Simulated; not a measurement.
# Pb4F4Br4, PBE: a self-consistent calculation at fixed positions

Program: an electronic-structure code (development build), plane waves with its own PAW datasets. The cell is strained, with displaced atoms. It was generated, and needn't be a real material.

## Input

Lengths are in Å, energies in eV and positions fractional. Keys for the starting density, mixing and convergence are left out.

```yaml
crystal:
  lattice:
    - [8.428861, 0.043289, 0.066498]
    - [0.021645, 4.126523, 0.004823]
    - [0.060374, 0.008758, 7.672221]
  atoms:
    - { symbol: Pb, position: [0.015204, 0.503122, 0.172644] }
    - { symbol: Pb, position: [0.490046, 0.522472, 0.194564] }
    - { symbol: Pb, position: [0.24038, 0.063422, 0.840983] }
    - { symbol: Pb, position: [0.766559, 0.965169, 0.834845] }
    - { symbol: F, position: [0.982348, 0.986452, 0.960894] }
    - { symbol: F, position: [0.467867, 0.974445, 0.986457] }
    - { symbol: F, position: [0.252166, 0.423894, 0.998154] }
    - { symbol: F, position: [0.748451, 0.537724, 0.989843] }
    - { symbol: Br, position: [0.026745, 0.513644, 0.632186] }
    - { symbol: Br, position: [0.501055, 0.544356, 0.623032] }
    - { symbol: Br, position: [0.191442, 0.004312, 0.381985] }
    - { symbol: Br, position: [0.748179, 0.951113, 0.336196] }
kpoints:
  mp_grid: { grid: [2, 4, 3], shift: [0.5, 0.5, 0.0] }
magnetization:
  spin_polarized: false
scf:
  occupations: { method: fermi_dirac }
  lower_state_search: "off"
hamiltonian:
  pseudopotentials: { kind: paw }
  xc: pbe
basis:
  ecutwfc: 420
```

## Result

- Free energy: -61997.3301 eV per cell, -5166.4442 eV per atom (its zero depends on the PAW datasets)
- Energy extrapolated to zero smearing: -61997.3301 eV per cell
- Valence electrons: 112
- k-points at the start of the run: 12
- Spin: not polarised

Electrons near each atom are the smooth valence density's integral over a sphere (radii in Å: Pb 1.40, F 0.96, Br 1.40). The spheres may overlap, only waves up to 11 Å⁻¹ are summed, and the values aren't ionic charges.

| Atom | Electrons |
|---|---|
| Pb 1 | 11.79 |
| Pb 2 | 11.72 |
| Pb 3 | 12.14 |
| Pb 4 | 11.96 |
| F 5 | 6.76 |
| F 6 | 6.69 |
| F 7 | 6.81 |
| F 8 | 6.72 |
| Br 9 | 6.09 |
| Br 10 | 6.05 |
| Br 11 | 6.05 |
| Br 12 | 6.05 |

Long-wave Fourier components of the smooth valence density, as its integral over the cell times exp(-iG·r), in electrons:

| h k l | d, Å | Re | Im |
|---|---|---|---|
| 1 0 0 | 8.428 | 4.02 | -3.19 |
| 0 0 1 | 7.671 | 33.3 | 0.82 |
| 1 0 1 | 5.718 | 0.73 | 1.91 |
| 1 0 -1 | 5.629 | 1.25 | -2.26 |
| 2 0 0 | 4.214 | 0.31 | -0.62 |
| 0 1 0 | 4.126 | -0.08 | 2.85 |
| 0 0 2 | 3.836 | 0.88 | 7.09 |
| 1 1 0 | 3.721 | -7.62 | -0.83 |
| 2 0 1 | 3.718 | -6.57 | -12.1 |
| 1 -1 0 | 3.691 | 13.3 | 3.77 |
| 2 0 -1 | 3.669 | -1.64 | 25.0 |
| 0 1 1 | 3.637 | 5.00 | 18.7 |
| 0 1 -1 | 3.631 | 0.63 | -22.2 |
| 1 0 2 | 3.512 | -1.76 | 0.58 |

This state isn't known to be the ground state.
